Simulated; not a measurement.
# Cs3GaF6, PBE: a self-consistent calculation at fixed positions

Program: an electronic-structure code (development build), plane waves with its own PAW datasets. The cell is a known structure type with other elements put in, at an estimated volume. It was generated, and needn't be a real material.

## Input

Lengths are in Å, energies in eV and positions fractional. Keys for the starting density, mixing and convergence are left out.

```yaml
crystal:
  lattice:
    - [0.0, 4.500882, 4.500882]
    - [4.500882, 0.0, 4.500882]
    - [4.500882, 4.500882, 0.0]
  atoms:
    - { symbol: Cs, position: [0.25, 0.25, 0.25] }
    - { symbol: Cs, position: [0.75, 0.75, 0.75] }
    - { symbol: Cs, position: [0.0, 0.0, 0.0] }
    - { symbol: Ga, position: [0.5, 0.5, 0.5] }
    - { symbol: F, position: [0.7098, 0.2902, 0.2902] }
    - { symbol: F, position: [0.2902, 0.7098, 0.2902] }
    - { symbol: F, position: [0.2902, 0.7098, 0.7098] }
    - { symbol: F, position: [0.7098, 0.2902, 0.7098] }
    - { symbol: F, position: [0.2902, 0.2902, 0.7098] }
    - { symbol: F, position: [0.7098, 0.7098, 0.2902] }
kpoints:
  mp_grid: { grid: [4, 4, 4], shift: [0.0, 0.0, 0.0] }
magnetization:
  spin_polarized: false
scf:
  occupations: { method: fermi_dirac }
  lower_state_search: "off"
hamiltonian:
  pseudopotentials: { kind: paw }
  xc: pbe
basis:
  ecutwfc: 420
```

## Result

- Free energy: -25655.7430 eV per cell, -2565.5743 eV per atom (its zero depends on the PAW datasets)
- Energy extrapolated to zero smearing: -25655.7430 eV per cell
- Valence electrons: 82
- k-points at the start of the run: 8
- Spin: not polarised

Electrons near each atom are the smooth valence density's integral over a sphere (radii in Å: Cs 1.40, Ga 1.40, F 0.96). The spheres may overlap, only waves up to 11 Å⁻¹ are summed, and the values aren't ionic charges.

| Atom | Electrons |
|---|---|
| Cs 1 | 6.71 |
| Cs 2 | 6.71 |
| Cs 3 | 6.87 |
| Ga 4 | 13.43 |
| F 5 | 6.74 |
| F 6 | 6.74 |
| F 7 | 6.74 |
| F 8 | 6.74 |
| F 9 | 6.74 |
| F 10 | 6.74 |

Long-wave Fourier components of the smooth valence density, as its integral over the cell times exp(-iG·r), in electrons:

| h k l | d, Å | Re | Im |
|---|---|---|---|
| 0 0 1 | 5.197 | -14.8 | 0.00 |
| 0 1 0 | 5.197 | -14.8 | 0.00 |
| 1 0 0 | 5.197 | -14.8 | 0.00 |
| 1 1 1 | 5.197 | -14.8 | 0.00 |
| 0 1 1 | 4.501 | 19.7 | 0.00 |
| 1 0 1 | 4.501 | 19.7 | 0.00 |
| 1 1 0 | 4.501 | 19.7 | 0.00 |
| 0 1 -1 | 3.183 | 10.7 | 0.00 |
| 1 0 -1 | 3.183 | 10.7 | 0.00 |
| 1 1 2 | 3.183 | 10.7 | 0.00 |
| 1 -1 0 | 3.183 | 10.7 | 0.00 |
| 1 2 1 | 3.183 | 10.7 | 0.00 |
| 2 1 1 | 3.183 | 10.7 | 0.00 |
| 0 1 2 | 2.714 | -4.12 | 0.00 |

This state isn't known to be the ground state.
